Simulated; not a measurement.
# Rh3LuB, LDA with spin-orbit coupling: a self-consistent calculation at fixed positions

Program: an electronic-structure code (development build), plane waves with its own PAW datasets. The cell matches entry 1511231 of the Crystallography Open Database, at 0.976 times its volume per atom.

## Input

Lengths are in Å, energies in eV and positions fractional. Keys for the starting density, mixing and convergence are left out.

```yaml
crystal:
  lattice:
    - [4.086052, 0.0, 0.0]
    - [0.0, 4.086052, 0.0]
    - [0.0, 0.0, 4.086052]
  atoms:
    - { symbol: Rh, position: [0.0, 0.5, 0.5] }
    - { symbol: Rh, position: [0.5, 0.0, 0.5] }
    - { symbol: Rh, position: [0.5, 0.5, 0.0] }
    - { symbol: Lu, position: [0.0, 0.0, 0.0] }
    - { symbol: B, position: [0.5, 0.5, 0.5] }
kpoints:
  mp_grid: { grid: [5, 5, 5], shift: [0.5, 0.5, 0.5] }
magnetization:
  noncollinear: true
  spin_orbit: true
scf:
  occupations: { method: fermi_dirac, width: 0.0258 }
hamiltonian:
  pseudopotentials: { kind: paw_fr }
  xc: lda
basis:
  ecutwfc: 420
```

## Result

- Free energy: -33504.3472 eV per cell, -6700.8694 eV per atom (its zero depends on the PAW datasets)
- Energy extrapolated to zero smearing: -33504.3428 eV per cell
- Valence electrons: 79
- k-points at the start of the run: 10
- Spin: spinor wavefunctions, with every site's spin moment under 0.01 μB

Electrons near each atom are the smooth valence density's integral over a sphere (radii in Å: Rh 1.40, Lu 1.40, B 1.15). The spheres may overlap, only waves up to 11 Å⁻¹ are summed, and the values aren't ionic charges.

| Atom | Electrons |
|---|---|
| Rh 1 | 16.63 |
| Rh 2 | 16.63 |
| Rh 3 | 16.63 |
| Lu 4 | 23.11 |
| B 5 | 3.70 |

Long-wave Fourier components of the smooth valence density, as its integral over the cell times exp(-iG·r), in electrons:

| h k l | d, Å | Re | Im |
|---|---|---|---|
| 0 0 1 | 4.086 | 4.95 | 0.00 |
| 0 1 0 | 4.086 | 4.95 | 0.00 |
| 1 0 0 | 4.086 | 4.95 | 0.00 |
| 0 1 1 | 2.889 | 7.72 | 0.00 |
| 0 1 -1 | 2.889 | 7.72 | 0.00 |
| 1 0 1 | 2.889 | 7.72 | 0.00 |
| 1 0 -1 | 2.889 | 7.72 | 0.00 |
| 1 1 0 | 2.889 | 7.72 | 0.00 |
| 1 -1 0 | 2.889 | 7.72 | 0.00 |
| 1 1 1 | 2.359 | 38.7 | 0.00 |
| 1 1 -1 | 2.359 | 38.7 | 0.00 |
| 1 -1 1 | 2.359 | 38.7 | 0.00 |
| 1 -1 -1 | 2.359 | 38.7 | 0.00 |
| 0 0 2 | 2.043 | 33.9 | 0.00 |

This state isn't known to be the ground state.
